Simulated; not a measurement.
# Ta4Se8, a composed functional: a self-consistent calculation at fixed positions

Program: an electronic-structure code (development build), plane waves with its own PAW datasets. The cell matches entry 2310535 of the Crystallography Open Database, at 1.014 times its volume per atom.

## Input

Lengths are in Å, energies in eV and positions fractional. Keys for the starting density, mixing and convergence are left out.

```yaml
crystal:
  lattice:
    - [3.47567957, 0.0, 0.0]
    - [-1.73783979, 3.01002892, 0.0]
    - [0.0, 0.0, 25.29410741]
  atoms:
    - { symbol: Ta, position: [0.0, 0.0, 0.25] }
    - { symbol: Ta, position: [0.0, 0.0, 0.75] }
    - { symbol: Ta, position: [0.0, 0.0, 0.0] }
    - { symbol: Ta, position: [0.0, 0.0, 0.5] }
    - { symbol: Se, position: [0.6667, 0.3333, 0.184] }
    - { symbol: Se, position: [0.3334, 0.6667, 0.684] }
    - { symbol: Se, position: [0.6667, 0.3333, 0.316] }
    - { symbol: Se, position: [0.3333, 0.6666, 0.816] }
    - { symbol: Se, position: [0.3333, 0.6667, 0.065] }
    - { symbol: Se, position: [0.6666, 0.3333, 0.565] }
    - { symbol: Se, position: [0.3333, 0.6667, 0.435] }
    - { symbol: Se, position: [0.6667, 0.3334, 0.935] }
kpoints:
  mp_grid: { grid: [6, 6, 1], shift: [0.0, 0.0, 0.5] }
magnetization:
  spin_polarized: false
scf:
  occupations: { method: fermi_dirac }
  lower_state_search: "off"
hamiltonian:
  pseudopotentials: { kind: paw }
  xc:
    exchange: { pbe: { weight: 1.0, kappa: 0.575, mu: 0.1013 } }
    correlation: pbe
basis:
  ecutwfc: 420
```

## Result

- Free energy: -82269.3753 eV per cell, -6855.7813 eV per atom (its zero depends on the PAW datasets)
- Energy extrapolated to zero smearing: -82269.2541 eV per cell
- Valence electrons: 180
- k-points at the start of the run: 13
- Spin: not polarised

Electrons near each atom are the smooth valence density's integral over a sphere (radii in Å: Ta 1.40, Se 1.40). The spheres may overlap, only waves up to 11 Å⁻¹ are summed, and the values aren't ionic charges.

| Atom | Electrons |
|---|---|
| Ta 1 | 11.22 |
| Ta 2 | 11.22 |
| Ta 3 | 11.25 |
| Ta 4 | 11.25 |
| Se 5 | 15.10 |
| Se 6 | 15.10 |
| Se 7 | 15.10 |
| Se 8 | 15.10 |
| Se 9 | 15.09 |
| Se 10 | 15.09 |
| Se 11 | 15.09 |
| Se 12 | 15.09 |

Long-wave Fourier components of the smooth valence density, as its integral over the cell times exp(-iG·r), in electrons:

| h k l | d, Å | Re | Im |
|---|---|---|---|
| 0 0 2 | 12.647 | 0.51 | 0.00 |
| 0 0 4 | 6.324 | 34.7 | 0.00 |
| 0 0 6 | 4.216 | 1.27 | 0.00 |
| 0 0 8 | 3.162 | -61.3 | 0.00 |
| 0 1 0 | 3.010 | -17.4 | 0.00 |
| 1 0 0 | 3.010 | -17.4 | 0.00 |
| 1 -1 0 | 3.010 | -17.4 | 0.00 |
| 1 0 1 | 2.989 | 19.5 | -0.01 |
| 1 0 -1 | 2.989 | -19.5 | 0.01 |
| 0 1 1 | 2.989 | -19.5 | -0.01 |
| 0 1 -1 | 2.989 | 19.5 | 0.01 |
| 1 -1 1 | 2.989 | -19.5 | 0.02 |
| 1 -1 -1 | 2.989 | 19.5 | -0.02 |
| 0 1 2 | 2.928 | -0.17 | 0.00 |

This state isn't known to be the ground state.
